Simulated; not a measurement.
# Ag4Na2, r2SCAN: a self-consistent calculation at fixed positions

Program: an electronic-structure code (development build), plane waves with its own PAW datasets. The cell is a known structure type with other elements put in, at an estimated volume, with no exact symmetry. It was generated, and needn't be a real material.

## Input

Lengths are in Å, energies in eV and positions fractional. Keys for the starting density, mixing and convergence are left out.

```yaml
crystal:
  lattice:
    - [0.00982366, 4.03031284, 4.12088509]
    - [3.99802606, 0.01970153, 4.11100621]
    - [4.03508112, 4.05749004, -0.01735353]
  atoms:
    - { symbol: Ag, position: [0.634711, 0.61987, 0.641803] }
    - { symbol: Ag, position: [0.121851, 0.635423, 0.631639] }
    - { symbol: Ag, position: [0.604082, 0.648354, 0.100516] }
    - { symbol: Ag, position: [0.644237, 0.056238, 0.67374] }
    - { symbol: Na, position: [0.983667, 0.030296, 0.954232] }
    - { symbol: Na, position: [0.226762, 0.271262, 0.237358] }
kpoints:
  mp_grid: { grid: [4, 4, 4], shift: [0.0, 0.5, 0.0] }
magnetization:
  spin_polarized: false
scf:
  occupations: { method: fermi_dirac }
  lower_state_search: "off"
hamiltonian:
  pseudopotentials: { kind: paw }
  xc: r2scan
basis:
  ecutwfc: 500
```

## Result

- Free energy: -33392.4770 eV per cell, -5565.4128 eV per atom (its zero depends on the PAW datasets)
- Energy extrapolated to zero smearing: -33392.4507 eV per cell
- Valence electrons: 94
- k-points at the start of the run: 32
- Spin: not polarised

Electrons near each atom are the smooth valence density's integral over a sphere (radii in Å: Ag 1.40, Na 1.40). The spheres may overlap, only waves up to 11 Å⁻¹ are summed, and the values aren't ionic charges.

| Atom | Electrons |
|---|---|
| Ag 1 | 18.10 |
| Ag 2 | 18.09 |
| Ag 3 | 18.16 |
| Ag 4 | 18.21 |
| Na 5 | 8.27 |
| Na 6 | 8.23 |

Long-wave Fourier components of the smooth valence density, as its integral over the cell times exp(-iG·r), in electrons:

| h k l | d, Å | Re | Im |
|---|---|---|---|
| 0 0 1 | 4.715 | -7.32 | 23.4 |
| 1 1 1 | 4.689 | -13.5 | -15.4 |
| 1 0 0 | 4.672 | -12.8 | 16.3 |
| 0 1 0 | 4.657 | -10.1 | 21.0 |
| 1 1 0 | 4.125 | -4.62 | -1.49 |
| 1 0 1 | 4.034 | -13.0 | 2.11 |
| 0 1 1 | 4.011 | -4.69 | 1.11 |
| 0 1 -1 | 2.886 | 15.8 | -7.61 |
| 1 0 -1 | 2.885 | 12.8 | 1.57 |
| 2 1 1 | 2.881 | 12.3 | 8.54 |
| 1 2 1 | 2.866 | 14.1 | -6.09 |
| 1 1 2 | 2.861 | 12.4 | -1.65 |
| 1 -1 0 | 2.828 | 13.8 | 11.2 |
| 1 1 -1 | 2.484 | 21.5 | -19.6 |

This state isn't known to be the ground state.
